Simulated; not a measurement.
# Ho4In2Ge4, PBE +U: a self-consistent calculation at fixed positions

Program: an electronic-structure code (development build), plane waves with its own PAW datasets. The cell is strained, with displaced atoms. It was generated, and needn't be a real material.

## Input

Lengths are in Å, energies in eV and positions fractional. Keys for the starting density, mixing and convergence are left out.

```yaml
crystal:
  lattice:
    - [7.173889, 0.050932, -0.063885]
    - [0.050932, 7.206236, -0.127979]
    - [-0.036626, -0.073373, 4.016071]
  atoms:
    - { symbol: Ho, position: [0.160018, 0.657221, 0.475012] }
    - { symbol: Ho, position: [0.328981, 0.165383, 0.53606] }
    - { symbol: Ho, position: [0.819193, 0.307611, 0.565436] }
    - { symbol: Ho, position: [0.623899, 0.823802, 0.532846] }
    - { symbol: In, position: [0.998808, 0.002042, 0.951518] }
    - { symbol: In, position: [0.531058, 0.484397, 0.985323] }
    - { symbol: Ge, position: [0.361014, 0.864921, 0.047645] }
    - { symbol: Ge, position: [0.113633, 0.376014, 0.011848] }
    - { symbol: Ge, position: [0.595984, 0.132545, 0.985933] }
    - { symbol: Ge, position: [0.875466, 0.678367, 0.066594] }
kpoints:
  mp_grid: { grid: [3, 3, 5], shift: [0.5, 0.5, 0.0] }
magnetization:
  spin_polarized: true
scf:
  occupations: { method: fermi_dirac, width: 0.0303 }
hamiltonian:
  pseudopotentials: { kind: paw }
  xc: pbe
  hubbard: { projectors: atomic, sites: [{ species: Ho, l: f, u_eff: 5.0 }] }
basis:
  ecutwfc: 420
```

## Result

- Free energy: -73654.2988 eV per cell, -7365.4299 eV per atom (its zero depends on the PAW datasets)
- Energy extrapolated to zero smearing: -73654.2937 eV per cell
- Valence electrons: 166
- k-points at the start of the run: 23
- Spin: collinear
- Total spin moment of the cell: about 0.0 μB

Electrons near each atom are the smooth valence density's integral over a sphere (radii in Å: Ho 1.40, In 1.40, Ge 1.40). The spheres may overlap, only waves up to 11 Å⁻¹ are summed, and the values aren't ionic charges. The spin moments are the program's own, from other spheres that don't overlap.

| Atom | Electrons | Spin moment, μB |
|---|---|---|
| Ho 1 | 18.97 | -4.00 |
| Ho 2 | 18.95 | -4.01 |
| Ho 3 | 18.93 | 4.01 |
| Ho 4 | 18.94 | 4.02 |
| In 5 | 11.61 | 0.00 |
| In 6 | 11.64 | 0.00 |
| Ge 7 | 13.25 | 0.00 |
| Ge 8 | 13.14 | 0.00 |
| Ge 9 | 13.34 | 0.00 |
| Ge 10 | 13.19 | 0.00 |

Long-wave Fourier components of the smooth valence density, as its integral over the cell times exp(-iG·r), in electrons:

| h k l | d, Å | Re | Im |
|---|---|---|---|
| 0 1 0 | 7.202 | 3.43 | 0.12 |
| 1 0 0 | 7.173 | -4.21 | -1.79 |
| 1 1 0 | 5.117 | -17.1 | -0.62 |
| 1 -1 0 | 5.048 | -20.8 | -2.01 |
| 0 0 1 | 4.014 | 0.07 | 6.71 |
| 0 2 0 | 3.601 | -25.1 | -1.23 |
| 2 0 0 | 3.586 | -3.72 | -7.13 |
| 0 1 -1 | 3.561 | -13.4 | -5.01 |
| 1 0 -1 | 3.529 | 10.3 | 5.56 |
| 1 0 1 | 3.477 | -4.03 | -0.70 |
| 0 1 1 | 3.454 | 14.8 | 5.07 |
| 1 2 0 | 3.236 | -13.3 | -10.4 |
| 2 1 0 | 3.228 | 16.0 | 13.6 |
| 1 1 -1 | 3.218 | 4.32 | -0.89 |

This state isn't known to be the ground state. An open f shell has many self-consistent states, and a run often ends in a higher one.
